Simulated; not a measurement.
# C2PtRb2, r2SCAN: a self-consistent calculation at fixed positions

Program: an electronic-structure code (development build), plane waves with its own PAW datasets. The cell is a slab in vacuum. It was generated, and needn't be a real material.

## Input

Lengths are in Å, energies in eV and positions fractional. Keys for the starting density, mixing and convergence are left out.

```yaml
crystal:
  lattice:
    - [5.315917, 0.0, 0.0]
    - [-2.675185, -4.587542, 0.0]
    - [0.0, 0.0, 20.76791824]
  atoms:
    - { symbol: C, position: [0.998928, 0.991097, 0.43774057] }
    - { symbol: C, position: [0.987117, 0.990153, 0.49720208] }
    - { symbol: Pt, position: [0.989896, 0.976972, 0.59071488] }
    - { symbol: Rb, position: [0.332678, 0.670795, 0.40928513] }
    - { symbol: Rb, position: [0.654881, 0.31271, 0.52198192] }
kpoints:
  mp_grid: { grid: [4, 4, 1], shift: [0.0, 0.5, 0.0] }
magnetization:
  spin_polarized: false
scf:
  occupations: { method: fermi_dirac }
  lower_state_search: "off"
hamiltonian:
  pseudopotentials: { kind: paw }
  xc: r2scan
efield:
  axis: 3
  dipole_correction: true
basis:
  ecutwfc: 500
```

## Result

- Free energy: -19593.6481 eV per cell, -3918.7296 eV per atom (its zero depends on the PAW datasets)
- Energy extrapolated to zero smearing: -19593.6481 eV per cell
- Valence electrons: 44
- k-points at the start of the run: 8
- Spin: not polarised

Electrons near each atom are the smooth valence density's integral over a sphere (radii in Å: C 1.06, Pt 1.40, Rb 1.40). The spheres may overlap, only waves up to 11 Å⁻¹ are summed, and the values aren't ionic charges.

| Atom | Electrons |
|---|---|
| C 1 | 4.20 |
| C 2 | 4.39 |
| Pt 3 | 17.02 |
| Rb 4 | 7.46 |
| Rb 5 | 7.48 |

Long-wave Fourier components of the smooth valence density, as its integral over the cell times exp(-iG·r), in electrons:

| h k l | d, Å | Re | Im |
|---|---|---|---|
| 0 0 1 | 20.768 | -38.8 | 4.54 |
| 0 0 2 | 10.384 | 25.4 | -7.57 |
| 0 0 3 | 6.923 | -8.71 | 8.16 |
| 0 0 4 | 5.192 | -5.33 | -6.35 |
| 1 -1 0 | 4.607 | 14.4 | -1.18 |
| 1 0 0 | 4.592 | 14.5 | 0.95 |
| 0 1 0 | 4.588 | 15.6 | 2.16 |
| 1 -1 1 | 4.498 | -8.33 | 9.17 |
| 1 -1 -1 | 4.498 | -16.3 | -5.66 |
| 1 0 1 | 4.484 | -16.4 | 5.73 |
| 1 0 -1 | 4.484 | -8.40 | -8.88 |
| 0 1 1 | 4.480 | -10.8 | 6.30 |
| 0 1 -1 | 4.480 | -16.0 | -8.35 |
| 1 -1 2 | 4.211 | 0.19 | -15.0 |

This state isn't known to be the ground state.
